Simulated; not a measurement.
# HfNiGe, PBE: a self-consistent calculation at fixed positions

Program: an electronic-structure code (development build), plane waves with its own PAW datasets. The cell is a crystal's, with a point defect. It was generated, and needn't be a real material.

## Input

Lengths are in Å, energies in eV and positions fractional. Keys for the starting density, mixing and convergence are left out.

```yaml
crystal:
  lattice:
    - [0.076138, 2.932094, 2.897487]
    - [2.865707, 0.064195, 2.90943]
    - [2.854581, 2.932911, 0.075321]
  atoms:
    - { symbol: Hf, position: [0.010697, 0.986132, 0.006084] }
    - { symbol: Ni, position: [0.542836, 0.463996, 0.494825] }
    - { symbol: Ge, position: [0.223868, 0.259611, 0.254439] }
kpoints:
  mp_grid: { grid: [6, 6, 6], shift: [0.0, 0.0, 0.5] }
magnetization:
  spin_polarized: false
scf:
  occupations: { method: fermi_dirac }
  lower_state_search: "off"
hamiltonian:
  pseudopotentials: { kind: paw }
  xc: pbe
basis:
  ecutwfc: 420
```

## Result

- Free energy: -25856.1488 eV per cell, -8618.7163 eV per atom (its zero depends on the PAW datasets)
- Energy extrapolated to zero smearing: -25856.1330 eV per cell
- Valence electrons: 58
- k-points at the start of the run: 108
- Spin: not polarised

Electrons near each atom are the smooth valence density's integral over a sphere (radii in Å: Hf 1.40, Ni 1.38, Ge 1.40). The spheres may overlap, only waves up to 11 Å⁻¹ are summed, and the values aren't ionic charges.

| Atom | Electrons |
|---|---|
| Hf 1 | 24.27 |
| Ni 2 | 17.93 |
| Ge 3 | 13.85 |

Long-wave Fourier components of the smooth valence density, as the integral over the cell of the density times exp(-iG·r), in electrons:

| h k l | d, Å | Re | Im |
|---|---|---|---|
| 1 1 1 | 3.388 | 3.52 | 10.2 |
| 0 1 0 | 3.289 | 3.84 | -11.8 |
| 0 0 1 | 3.271 | 3.86 | -11.3 |
| 1 0 0 | 3.269 | 6.29 | -7.47 |
| 1 0 1 | 2.899 | 20.5 | -6.25 |
| 1 1 0 | 2.864 | 20.7 | -1.23 |
| 0 1 1 | 2.821 | 20.0 | 5.05 |
| 2 1 1 | 2.060 | 30.1 | -2.29 |
| 1 1 2 | 2.045 | 30.5 | -0.13 |
| 1 2 1 | 2.041 | 30.1 | 3.23 |
| 0 1 -1 | 2.016 | 29.8 | 3.32 |
| 1 -1 0 | 2.000 | 28.3 | -5.22 |
| 1 0 -1 | 1.980 | 29.0 | -2.06 |
| 2 1 2 | 1.768 | 2.64 | -5.34 |

This state isn't known to be the ground state. Spin polarisation was switched off, and a magnetic state may lie much lower.
